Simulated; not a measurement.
# PtSb6Ca, PBEsol: a self-consistent calculation at fixed positions

Program: an electronic-structure code (development build), plane waves with its own PAW datasets. The cell is a known structure type with other elements put in, at an estimated volume. It was generated, and needn't be a real material.

## Input

Lengths are in Å, energies in eV and positions fractional. Keys for the starting density, mixing and convergence are left out.

```yaml
crystal:
  lattice:
    - [6.571039, 0.0, 0.0]
    - [-3.28552, 5.690696, 0.0]
    - [-3.28552, 1.896899, 6.178119]
  atoms:
    - { symbol: Pt, position: [0.0, 0.0, 0.0] }
    - { symbol: Sb, position: [0.245, 0.095, 0.79] }
    - { symbol: Sb, position: [0.905, 0.36, 0.79] }
    - { symbol: Sb, position: [0.64, 0.755, 0.79] }
    - { symbol: Sb, position: [0.755, 0.905, 0.21] }
    - { symbol: Sb, position: [0.095, 0.64, 0.21] }
    - { symbol: Sb, position: [0.36, 0.245, 0.21] }
    - { symbol: Ca, position: [0.5, 0.5, 0.5] }
kpoints:
  mp_grid: { grid: [4, 4, 3], shift: [0.5, 0.5, 0.0] }
magnetization:
  spin_polarized: false
scf:
  occupations: { method: gaussian, width: 0.2039 }
  lower_state_search: "off"
hamiltonian:
  pseudopotentials: { kind: paw }
  xc: pbesol
basis:
  ecutwfc: 420
```

## Result

- Free energy: -52620.8017 eV per cell, -6577.6002 eV per atom (its zero depends on the PAW datasets)
- Energy extrapolated to zero smearing: -52620.7450 eV per cell
- Valence electrons: 118
- k-points at the start of the run: 24
- Spin: not polarised

Electrons near each atom are the smooth valence density's integral over a sphere (radii in Å: Pt 1.40, Sb 1.40, Ca 1.40). The spheres may overlap, only waves up to 11 Å⁻¹ are summed, and the values aren't ionic charges.

| Atom | Electrons |
|---|---|
| Pt 1 | 18.16 |
| Sb 2 | 13.20 |
| Sb 3 | 13.20 |
| Sb 4 | 13.20 |
| Sb 5 | 13.20 |
| Sb 6 | 13.20 |
| Sb 7 | 13.20 |
| Ca 8 | 8.83 |

Long-wave Fourier components of the smooth valence density, as its integral over the cell times exp(-iG·r), in electrons:

| h k l | d, Å | Re | Im |
|---|---|---|---|
| 0 0 1 | 6.178 | 26.6 | 0.00 |
| 0 1 0 | 5.440 | 12.6 | 0.00 |
| 1 0 0 | 5.440 | 12.6 | 0.00 |
| 1 -1 -1 | 5.440 | 12.6 | 0.00 |
| 0 1 1 | 4.849 | 31.2 | 0.00 |
| 1 0 -1 | 4.849 | 31.2 | 0.00 |
| 1 -1 0 | 4.849 | 31.2 | 0.00 |
| 1 0 1 | 3.593 | 13.6 | 0.00 |
| 1 -1 -2 | 3.593 | 13.6 | 0.00 |
| 0 1 -1 | 3.593 | 13.5 | 0.00 |
| 2 -1 -1 | 3.285 | -9.03 | 0.00 |
| 1 1 0 | 3.285 | -9.03 | 0.00 |
| 1 -2 -1 | 3.285 | -9.03 | 0.00 |
| 0 1 2 | 3.106 | 4.94 | 0.00 |

This state isn't known to be the ground state.
